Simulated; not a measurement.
# S6P2Tl2, PBE: a self-consistent calculation at fixed positions

Program: an electronic-structure code (development build), plane waves with its own PAW datasets. The cell is strained, with displaced atoms. It was generated, and needn't be a real material.

## Input

Lengths are in Å, energies in eV and positions fractional. Keys for the starting density, mixing and convergence are left out.

```yaml
crystal:
  lattice:
    - [0.013656, 6.954741, -0.025158]
    - [3.955443, -3.485973, 4.510236]
    - [3.978218, 3.50169, -4.518256]
  atoms:
    - { symbol: S, position: [0.522752, 0.316406, 0.293647] }
    - { symbol: S, position: [0.501637, 0.690156, 0.68887] }
    - { symbol: P, position: [0.330213, 0.334726, 0.656505] }
    - { symbol: P, position: [0.648419, 0.653815, 0.345952] }
    - { symbol: Tl, position: [0.013485, 0.739494, 0.726067] }
    - { symbol: Tl, position: [0.009655, 0.26336, 0.265771] }
    - { symbol: S, position: [0.466657, 0.232128, 0.779299] }
    - { symbol: S, position: [0.973263, 0.230829, 0.781416] }
    - { symbol: S, position: [0.549615, 0.756865, 0.20727] }
    - { symbol: S, position: [0.01565, 0.775653, 0.211984] }
kpoints:
  mp_grid: { grid: [4, 3, 3], shift: [0.0, 0.0, 0.0] }
magnetization:
  spin_polarized: false
scf:
  occupations: { method: tetrahedron }
  lower_state_search: "off"
hamiltonian:
  pseudopotentials: { kind: paw }
  xc: pbe
basis:
  ecutwfc: 420
```

## Result

- Free energy: -29814.7522 eV per cell, -2981.4752 eV per atom (its zero depends on the PAW datasets)
- Valence electrons: 72
- k-points at the start of the run: 19
- Spin: not polarised

Electrons near each atom are the smooth valence density's integral over a sphere (radii in Å: S 1.32, P 1.39, Tl 1.40). The spheres may overlap, only waves up to 11 Å⁻¹ are summed, and the values aren't ionic charges.

| Atom | Electrons |
|---|---|
| S 1 | 5.57 |
| S 2 | 5.58 |
| P 3 | 5.54 |
| P 4 | 6.04 |
| Tl 5 | 11.12 |
| Tl 6 | 11.12 |
| S 7 | 5.39 |
| S 8 | 5.43 |
| S 9 | 5.58 |
| S 10 | 5.42 |

Long-wave Fourier components of the smooth valence density, as the integral over the cell of the density times exp(-iG·r), in electrons:

| h k l | d, Å | Re | Im |
|---|---|---|---|
| 0 0 1 | 5.958 | -5.68 | -0.16 |
| 0 1 0 | 5.946 | -7.23 | 0.01 |
| 1 -1 1 | 5.523 | 7.93 | -2.00 |
| 1 0 0 | 5.484 | 8.09 | -0.28 |
| 1 0 1 | 5.240 | 9.20 | 0.43 |
| 1 -1 0 | 5.220 | 9.79 | -0.04 |
| 0 1 -1 | 4.502 | 8.80 | -1.00 |
| 0 1 1 | 3.967 | -2.50 | 0.26 |
| 2 -1 1 | 3.477 | 13.2 | -1.93 |
| 1 -1 2 | 3.426 | -3.15 | -0.17 |
| 1 -2 1 | 3.416 | -1.39 | -0.18 |
| 1 1 0 | 3.403 | -0.34 | -0.34 |
| 1 0 -1 | 3.402 | -2.93 | 0.12 |
| 1 0 2 | 3.229 | -12.0 | 0.11 |

This state isn't known to be the ground state.
